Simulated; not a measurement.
# Li4Ca2, PBE: a self-consistent calculation at fixed positions

Program: an electronic-structure code (development build), plane waves with its own PAW datasets. The cell is strained, with displaced atoms. It was generated, and needn't be a real material.

## Input

Lengths are in Å, energies in eV and positions fractional. Keys for the starting density, mixing and convergence are left out.

```yaml
crystal:
  lattice:
    - [0.021175, 4.433271, 4.38582]
    - [4.40053, -0.077092, 4.484087]
    - [4.34152, 4.472529, -0.018082]
  atoms:
    - { symbol: Li, position: [0.633336, 0.614235, 0.618589] }
    - { symbol: Li, position: [0.098658, 0.644207, 0.637472] }
    - { symbol: Li, position: [0.6207, 0.610031, 0.146101] }
    - { symbol: Li, position: [0.61389, 0.119908, 0.643688] }
    - { symbol: Ca, position: [0.002927, 0.992582, 0.010417] }
    - { symbol: Ca, position: [0.255213, 0.253827, 0.257146] }
kpoints:
  mp_grid: { grid: [4, 4, 4], shift: [0.5, 0.0, 0.0] }
magnetization:
  spin_polarized: false
scf:
  occupations: { method: fermi_dirac, width: 0.0372 }
  lower_state_search: "off"
hamiltonian:
  pseudopotentials: { kind: paw }
  xc: pbe
basis:
  ecutwfc: 420
```

## Result

- Free energy: -4452.5552 eV per cell, -742.0925 eV per atom (its zero depends on the PAW datasets)
- Energy extrapolated to zero smearing: -4452.5466 eV per cell
- Valence electrons: 32
- k-points at the start of the run: 32
- Spin: not polarised

Electrons near each atom are the smooth valence density's integral over a sphere (radii in Å: Li 1.40, Ca 1.40). The spheres may overlap, only waves up to 11 Å⁻¹ are summed, and the values aren't ionic charges.

| Atom | Electrons |
|---|---|
| Li 1 | 2.47 |
| Li 2 | 2.47 |
| Li 3 | 2.47 |
| Li 4 | 2.47 |
| Ca 5 | 8.30 |
| Ca 6 | 8.30 |

Long-wave Fourier components of the smooth valence density, as its integral over the cell times exp(-iG·r), in electrons:

| h k l | d, Å | Re | Im |
|---|---|---|---|
| 0 1 0 | 5.206 | 4.15 | -4.01 |
| 0 0 1 | 5.113 | 3.98 | -4.77 |
| 1 1 1 | 5.089 | 4.86 | 4.16 |
| 1 0 0 | 5.056 | 4.22 | -4.19 |
| 1 0 1 | 4.490 | -0.10 | -0.06 |
| 1 1 0 | 4.442 | -0.01 | 0.62 |
| 0 1 1 | 4.360 | 0.09 | 0.39 |
| 0 1 -1 | 3.200 | 11.6 | 0.06 |
| 1 -1 0 | 3.141 | 11.5 | -1.33 |
| 1 2 1 | 3.140 | 11.4 | -1.04 |
| 2 1 1 | 3.118 | 11.4 | -1.19 |
| 1 1 2 | 3.115 | 11.3 | -1.76 |
| 1 0 -1 | 3.084 | 11.3 | -0.21 |
| 1 -1 1 | 2.728 | 7.19 | -8.16 |

This state isn't known to be the ground state.
